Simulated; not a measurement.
# Y4F4S4, r2SCAN: a self-consistent calculation at fixed positions

Program: an electronic-structure code (development build), plane waves with its own PAW datasets. The cell is strained, with displaced atoms. It was generated, and needn't be a real material.

## Input

Lengths are in Å, energies in eV and positions fractional. Keys for the starting density, mixing and convergence are left out.

```yaml
crystal:
  lattice:
    - [4.116838, -0.005811, -0.006382]
    - [-2.063452, 3.570769, 0.005951]
    - [-0.026227, 0.013096, 16.956246]
  atoms:
    - { symbol: "Y", position: [0.999469, 0.98758, 0.004271] }
    - { symbol: "Y", position: [0.009731, 0.020782, 0.519485] }
    - { symbol: F, position: [0.011749, 0.944428, 0.253869] }
    - { symbol: F, position: [0.91051, 0.962105, 0.753914] }
    - { symbol: "Y", position: [0.353319, 0.676024, 0.247858] }
    - { symbol: "Y", position: [0.650951, 0.362081, 0.743139] }
    - { symbol: F, position: [0.346672, 0.66909, 0.747433] }
    - { symbol: F, position: [0.640878, 0.328553, 0.250092] }
    - { symbol: S, position: [0.344181, 0.681861, 0.089844] }
    - { symbol: S, position: [0.717585, 0.421963, 0.582474] }
    - { symbol: S, position: [0.255222, 0.609299, 0.420121] }
    - { symbol: S, position: [0.672792, 0.349661, 0.904667] }
kpoints:
  mp_grid: { grid: [5, 5, 1], shift: [0.5, 0.5, 0.0] }
magnetization:
  spin_polarized: false
scf:
  occupations: { method: fermi_dirac }
  lower_state_search: "off"
hamiltonian:
  pseudopotentials: { kind: paw }
  xc: r2scan
basis:
  ecutwfc: 500
```

## Result

- Free energy: -22326.7696 eV per cell, -1860.5641 eV per atom (its zero depends on the PAW datasets)
- Energy extrapolated to zero smearing: -22326.7696 eV per cell
- Valence electrons: 96
- k-points at the start of the run: 13
- Spin: not polarised

Electrons near each atom are the smooth valence density's integral over a sphere (radii in Å: Y 1.40, F 0.96, S 1.32). The spheres may overlap, only waves up to 11 Å⁻¹ are summed, and the values aren't ionic charges.

| Atom | Electrons |
|---|---|
| Y 1 | 8.67 |
| Y 2 | 8.87 |
| F 3 | 6.78 |
| F 4 | 6.79 |
| Y 5 | 8.71 |
| Y 6 | 8.77 |
| F 7 | 6.78 |
| F 8 | 6.77 |
| S 9 | 5.45 |
| S 10 | 5.60 |
| S 11 | 5.32 |
| S 12 | 5.35 |

Long-wave Fourier components of the smooth valence density, as its integral over the cell times exp(-iG·r), in electrons:

| h k l | d, Å | Re | Im |
|---|---|---|---|
| 0 0 1 | 16.956 | -0.82 | 1.24 |
| 0 0 2 | 8.478 | -17.4 | -3.23 |
| 0 0 3 | 5.652 | -0.59 | 2.26 |
| 0 0 4 | 4.239 | 42.8 | -3.51 |
| 1 -1 0 | 3.570 | 7.84 | -2.00 |
| 0 1 0 | 3.568 | 1.85 | 4.85 |
| 1 0 0 | 3.562 | 4.42 | 2.37 |
| 1 -1 -1 | 3.496 | -2.20 | -2.35 |
| 0 1 1 | 3.493 | 7.64 | 0.13 |
| 1 -1 1 | 3.491 | 2.11 | 2.18 |
| 0 1 -1 | 3.490 | -2.93 | 2.47 |
| 1 0 -1 | 3.487 | 8.16 | 0.39 |
| 1 0 1 | 3.484 | -12.3 | 0.46 |
| 0 0 5 | 3.391 | -1.24 | 1.70 |

This state isn't known to be the ground state.
